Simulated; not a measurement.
# CH4, B3LYP: a self-consistent calculation at fixed positions

Program: an electronic-structure code (development build), plane waves with its own PAW datasets. The system is an isolated atom, molecule or cluster in a periodic box.

## Input

Lengths are in Å, energies in eV and positions fractional. Keys for the starting density, mixing and convergence are left out.

```yaml
crystal:
  lattice:
    - [12.860578, 0.0, 0.0]
    - [0.0, 12.912387, 0.0]
    - [0.0, 0.0, 13.111519]
  atoms:
    - { symbol: C, position: [0.474596531, 0.482257781, 0.49831513] }
    - { symbol: H, position: [0.558070527, 0.475266738, 0.501266597] }
    - { symbol: H, position: [0.441929473, 0.4506307, 0.566528622] }
    - { symbol: H, position: [0.454559307, 0.559843703, 0.491318902] }
    - { symbol: H, position: [0.446088826, 0.440156297, 0.433471378] }
kpoints:
  mp_grid: { grid: [1, 1, 1], shift: [0, 0, 0] }
magnetization:
  spin_polarized: false
scf:
  occupations: { method: fermi_dirac }
hamiltonian:
  pseudopotentials: { kind: paw }
  xc: b3lyp
basis:
  ecutwfc: 420
```

## Result

- Free energy: -317.6953 eV per cell, -63.5391 eV per atom (its zero depends on the PAW datasets)
- Valence electrons: 8
- k-points at the start of the run: 1
- Spin: not polarised

Electrons near each atom are the smooth valence density's integral over a sphere (radii in Å: C 1.06, H 0.66). The spheres may overlap, only waves up to 11 Å⁻¹ are summed, and the values aren't ionic charges.

| Atom | Electrons |
|---|---|
| C 1 | 4.71 |
| H 2 | 0.89 |
| H 3 | 0.90 |
| H 4 | 0.94 |
| H 5 | 0.90 |

Long-wave Fourier components of the smooth valence density, as its integral over the cell times exp(-iG·r), in electrons:

| h k l | d, Å | Re | Im |
|---|---|---|---|
| 0 0 1 | 13.111 | -7.63 | -0.09 |
| 0 1 0 | 12.912 | -7.58 | -0.88 |
| 1 0 0 | 12.861 | -7.52 | -1.21 |
| 0 1 1 | 9.200 | 7.23 | 0.88 |
| 0 1 -1 | 9.200 | 7.25 | 0.74 |
| 1 0 1 | 9.181 | 7.17 | 1.22 |
| 1 0 -1 | 9.181 | 7.20 | 1.05 |
| 1 1 0 | 9.112 | 7.00 | 1.95 |
| 1 -1 0 | 9.112 | 7.27 | 0.31 |
| 1 1 1 | 7.482 | -6.68 | -1.88 |
| 1 1 -1 | 7.482 | -6.72 | -1.74 |
| 1 -1 1 | 7.482 | -6.93 | -0.37 |
| 1 -1 -1 | 7.482 | -6.94 | -0.23 |
| 0 0 2 | 6.556 | 6.64 | 0.16 |

This state isn't known to be the ground state.
